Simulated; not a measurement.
# Ba6In4Br4O9, r2SCAN: a self-consistent calculation at fixed positions

Program: an electronic-structure code (development build), plane waves with its own PAW datasets. The cell is a crystal's, with a point defect. It was generated, and needn't be a real material.

## Input

Lengths are in Å, energies in eV and positions fractional. Keys for the starting density, mixing and convergence are left out.

```yaml
crystal:
  lattice:
    - [0.004028, 8.812275, 0.048936]
    - [4.239977, 0.002014, 0.053776]
    - [1.955582, -2.276407, -12.946785]
  atoms:
    - { symbol: Ba, position: [0.251905, 0.4637, 0.995797] }
    - { symbol: Ba, position: [0.764391, 0.412891, 0.00673] }
    - { symbol: Ba, position: [0.328966, 0.357024, 0.325033] }
    - { symbol: Ba, position: [0.832245, 0.390137, 0.313297] }
    - { symbol: Ba, position: [0.137333, 0.699754, 0.688463] }
    - { symbol: Ba, position: [0.708458, 0.626047, 0.705047] }
    - { symbol: In, position: [0.949957, 0.012255, 0.848057] }
    - { symbol: In, position: [0.464691, 0.063618, 0.868509] }
    - { symbol: In, position: [0.519198, 0.877639, 0.162585] }
    - { symbol: In, position: [0.030416, 0.923197, 0.166882] }
    - { symbol: Br, position: [0.928519, 0.190528, 0.590831] }
    - { symbol: Br, position: [0.393985, 0.267121, 0.581148] }
    - { symbol: Br, position: [0.618306, 0.796258, 0.422436] }
    - { symbol: Br, position: [0.102866, 0.763965, 0.410932] }
    - { symbol: O, position: [0.234469, 0.104103, 0.826061] }
    - { symbol: O, position: [0.694038, 0.066128, 0.824277] }
    - { symbol: O, position: [0.997856, 0.627612, 0.816684] }
    - { symbol: O, position: [0.293779, 0.916003, 0.193231] }
    - { symbol: O, position: [0.772892, 0.923956, 0.17001] }
    - { symbol: O, position: [0.549925, 0.379228, 0.182449] }
    - { symbol: O, position: [0.03993, 0.417619, 0.160182] }
    - { symbol: O, position: [0.004722, 0.025322, 0.992927] }
    - { symbol: O, position: [0.509862, 0.997228, 0.990045] }
kpoints:
  mp_grid: { grid: [2, 4, 2], shift: [0.5, 0.5, 0.5] }
magnetization:
  spin_polarized: false
scf:
  occupations: { method: fermi_dirac }
  lower_state_search: "off"
hamiltonian:
  pseudopotentials: { kind: paw }
  xc: r2scan
total_charge: 1
basis:
  ecutwfc: 500
```

## Result

- Free energy: -74553.4374 eV per cell, -3241.4538 eV per atom (its zero depends on the PAW datasets)
- Energy extrapolated to zero smearing: -74553.4057 eV per cell
- Valence electrons: 193
- k-points at the start of the run: 8
- Spin: not polarised

Electrons near each atom are the smooth valence density's integral over a sphere (radii in Å: Ba 1.40, In 1.40, Br 1.40, O 0.95). The spheres may overlap, only waves up to 11 Å⁻¹ are summed, and the values aren't ionic charges.

| Atom | Electrons |
|---|---|
| Ba 1 | 7.30 |
| Ba 2 | 7.34 |
| Ba 3 | 7.36 |
| Ba 4 | 7.36 |
| Ba 5 | 7.50 |
| Ba 6 | 7.36 |
| In 7 | 12.16 |
| In 8 | 12.88 |
| In 9 | 11.51 |
| In 10 | 11.43 |
| Br 11 | 6.21 |
| Br 12 | 6.09 |
| Br 13 | 6.12 |
| Br 14 | 6.16 |
| O 15 | 5.63 |
| O 16 | 5.64 |
| O 17 | 5.84 |
| O 18 | 5.64 |
| O 19 | 5.62 |
| O 20 | 5.64 |
| O 21 | 5.66 |
| O 22 | 5.73 |
| O 23 | 6.03 |

Long-wave Fourier components of the smooth valence density, as its integral over the cell times exp(-iG·r), in electrons:

| h k l | d, Å | Re | Im |
|---|---|---|---|
| 0 0 1 | 12.958 | 40.2 | -6.01 |
| 1 0 0 | 8.671 | 8.59 | 1.54 |
| 1 0 -1 | 7.886 | 1.62 | -6.44 |
| 1 0 1 | 6.677 | -2.06 | 10.1 |
| 0 0 2 | 6.479 | -23.4 | 0.31 |
| 1 0 -2 | 5.700 | -6.88 | -1.52 |
| 1 0 2 | 4.796 | -5.12 | -2.55 |
| 2 0 -1 | 4.352 | 18.5 | 3.60 |
| 2 0 0 | 4.335 | 23.2 | -1.48 |
| 0 0 3 | 4.319 | -29.8 | 6.74 |
| 0 1 0 | 4.200 | 29.7 | 0.21 |
| 1 0 -3 | 4.175 | -6.00 | 5.10 |
| 0 1 1 | 4.167 | 30.8 | 3.19 |
| 2 0 -2 | 3.943 | 11.6 | 8.51 |

This state isn't known to be the ground state.
